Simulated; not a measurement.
# Sr2O6NH3, a composed functional: a self-consistent calculation at fixed positions

Program: an electronic-structure code (development build), plane waves with its own PAW datasets. The cell matches entry 7234257 of the Crystallography Open Database, at 1.032 times its volume per atom.

## Input

Lengths are in Å, energies in eV and positions fractional. Keys for the starting density, mixing and convergence are left out.

```yaml
crystal:
  lattice:
    - [6.67456315, 0.0, 0.0]
    - [-3.33728157, 5.78033926, 0.0]
    - [0.0, 0.0, 3.59668564]
  atoms:
    - { symbol: Sr, position: [0.6667, 0.3333, 0.0] }
    - { symbol: Sr, position: [0.3333, 0.6667, 0.0] }
    - { symbol: O, position: [0.0, 0.19, 0.0] }
    - { symbol: O, position: [0.19, 0.0, 0.0] }
    - { symbol: O, position: [0.81, 0.81, 0.0] }
    - { symbol: "N", position: [0.0, 0.0, 0.0] }
    - { symbol: O, position: [0.4532, 0.4532, 0.5] }
    - { symbol: O, position: [0.0, 0.5468, 0.5] }
    - { symbol: O, position: [0.5468, 0.0, 0.5] }
    - { symbol: H, position: [0.329, 0.3292, 0.5] }
    - { symbol: H, position: [0.0002, 0.671, 0.5] }
    - { symbol: H, position: [0.6708, 0.9998, 0.5] }
kpoints:
  mp_grid: { grid: [3, 3, 5], shift: [0.0, 0.0, 0.5] }
magnetization:
  spin_polarized: false
scf:
  occupations: { method: fermi_dirac, width: 0.0501 }
  lower_state_search: "off"
hamiltonian:
  pseudopotentials: { kind: paw }
  xc: { exchange: { slater: 0.5, pbe: 0.5 }, correlation: pbe }
basis:
  ecutwfc: 420
```

## Result

- Free energy: -10714.0107 eV per cell, -892.8342 eV per atom (its zero depends on the PAW datasets)
- Energy extrapolated to zero smearing: -10714.0107 eV per cell
- Valence electrons: 64
- k-points at the start of the run: 15
- Spin: not polarised

Electrons near each atom are the smooth valence density's integral over a sphere (radii in Å: Sr 1.40, O 0.95, N 1.02, H 0.66). The spheres may overlap, only waves up to 11 Å⁻¹ are summed, and the values aren't ionic charges.

| Atom | Electrons |
|---|---|
| Sr 1 | 8.03 |
| Sr 2 | 8.03 |
| O 3 | 5.92 |
| O 4 | 5.92 |
| O 5 | 5.92 |
| N 6 | 6.58 |
| O 7 | 5.94 |
| O 8 | 5.94 |
| O 9 | 5.94 |
| H 10 | 1.51 |
| H 11 | 1.51 |
| H 12 | 1.51 |

Long-wave Fourier components of the smooth valence density, as its integral over the cell times exp(-iG·r), in electrons:

| h k l | d, Å | Re | Im |
|---|---|---|---|
| 1 0 0 | 5.780 | 0.85 | 0.00 |
| 1 -1 0 | 5.780 | 0.84 | 0.00 |
| 0 1 0 | 5.780 | 0.85 | 0.00 |
| 0 0 1 | 3.597 | 12.2 | 0.00 |
| 2 -1 0 | 3.337 | 7.46 | -1.55 |
| 1 1 0 | 3.337 | 7.46 | 1.55 |
| 1 -2 0 | 3.337 | 7.46 | 1.55 |
| 1 0 1 | 3.054 | 10.2 | 0.00 |
| 1 0 -1 | 3.054 | 10.2 | 0.00 |
| 1 -1 1 | 3.054 | 10.2 | 0.00 |
| 1 -1 -1 | 3.054 | 10.2 | 0.00 |
| 0 1 1 | 3.054 | 10.2 | 0.00 |
| 0 1 -1 | 3.054 | 10.2 | 0.00 |
| 2 0 0 | 2.890 | 8.16 | 0.00 |

This state isn't known to be the ground state.
